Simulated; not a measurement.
# BaYb2NiO5, PBE: a self-consistent calculation at fixed positions

Program: an electronic-structure code (development build), plane waves with its own PAW datasets. The cell matches entry 1006060 of the Crystallography Open Database, at 0.973 times its volume per atom.

## Input

Lengths are in Å, energies in eV and positions fractional. Keys for the starting density, mixing and convergence are left out.

```yaml
crystal:
  lattice:
    - [0.0, 5.654542, 0.0]
    - [3.710606, 0.0, 0.0]
    - [1.855303, 2.827271, -5.469568]
  atoms:
    - { symbol: Ba, position: [0.5, 0.5, 0.0] }
    - { symbol: Yb, position: [0.20323, 0.70323, 0.59354] }
    - { symbol: Yb, position: [0.79677, 0.29677, 0.40646] }
    - { symbol: Ni, position: [0.0, 0.0, 0.0] }
    - { symbol: O, position: [0.3897, 0.1504, 0.6992] }
    - { symbol: O, position: [0.9111, 0.1504, 0.6992] }
    - { symbol: O, position: [0.6103, 0.8496, 0.3008] }
    - { symbol: O, position: [0.0889, 0.8496, 0.3008] }
    - { symbol: O, position: [0.0, 0.5, 0.0] }
kpoints:
  mp_grid: { grid: [4, 5, 4], shift: [0.0, 0.0, 0.0] }
magnetization:
  spin_polarized: false
scf:
  occupations: { method: cold, width: 0.1725 }
  lower_state_search: "off"
hamiltonian:
  pseudopotentials: { kind: paw }
  xc: pbe
basis:
  ecutwfc: 420
```

## Result

- Free energy: -42224.8331 eV per cell, -4691.6481 eV per atom (its zero depends on the PAW datasets)
- Energy extrapolated to zero smearing: -42224.9501 eV per cell
- Valence electrons: 106
- k-points at the start of the run: 27
- Spin: not polarised

Electrons near each atom are the smooth valence density's integral over a sphere (radii in Å: Ba 1.40, Yb 1.40, Ni 1.38, O 0.95). The spheres may overlap, only waves up to 11 Å⁻¹ are summed, and the values aren't ionic charges.

| Atom | Electrons |
|---|---|
| Ba 1 | 7.41 |
| Yb 2 | 22.35 |
| Yb 3 | 22.35 |
| Ni 4 | 18.27 |
| O 5 | 5.68 |
| O 6 | 5.68 |
| O 7 | 5.68 |
| O 8 | 5.68 |
| O 9 | 5.81 |

Long-wave Fourier components of the smooth valence density, as its integral over the cell times exp(-iG·r), in electrons:

| h k l | d, Å | Re | Im |
|---|---|---|---|
| 0 0 1 | 5.470 | -13.0 | 0.00 |
| 1 0 0 | 5.023 | 27.7 | 0.00 |
| 1 0 1 | 5.023 | 27.7 | 0.00 |
| 0 1 0 | 3.514 | 6.30 | 0.00 |
| 0 1 1 | 3.514 | 6.30 | 0.00 |
| 1 1 1 | 3.102 | -19.6 | 0.00 |
| 1 -1 0 | 3.102 | -19.6 | 0.00 |
| 1 0 2 | 3.064 | -12.3 | 0.00 |
| 1 0 -1 | 3.064 | -12.3 | 0.00 |
| 2 0 1 | 2.827 | 34.8 | 0.00 |
| 0 0 2 | 2.735 | 18.3 | 0.00 |
| 1 1 0 | 2.699 | 36.6 | 0.00 |
| 1 1 2 | 2.699 | 36.6 | 0.00 |
| 1 -1 1 | 2.699 | 36.6 | 0.00 |

This state isn't known to be the ground state.
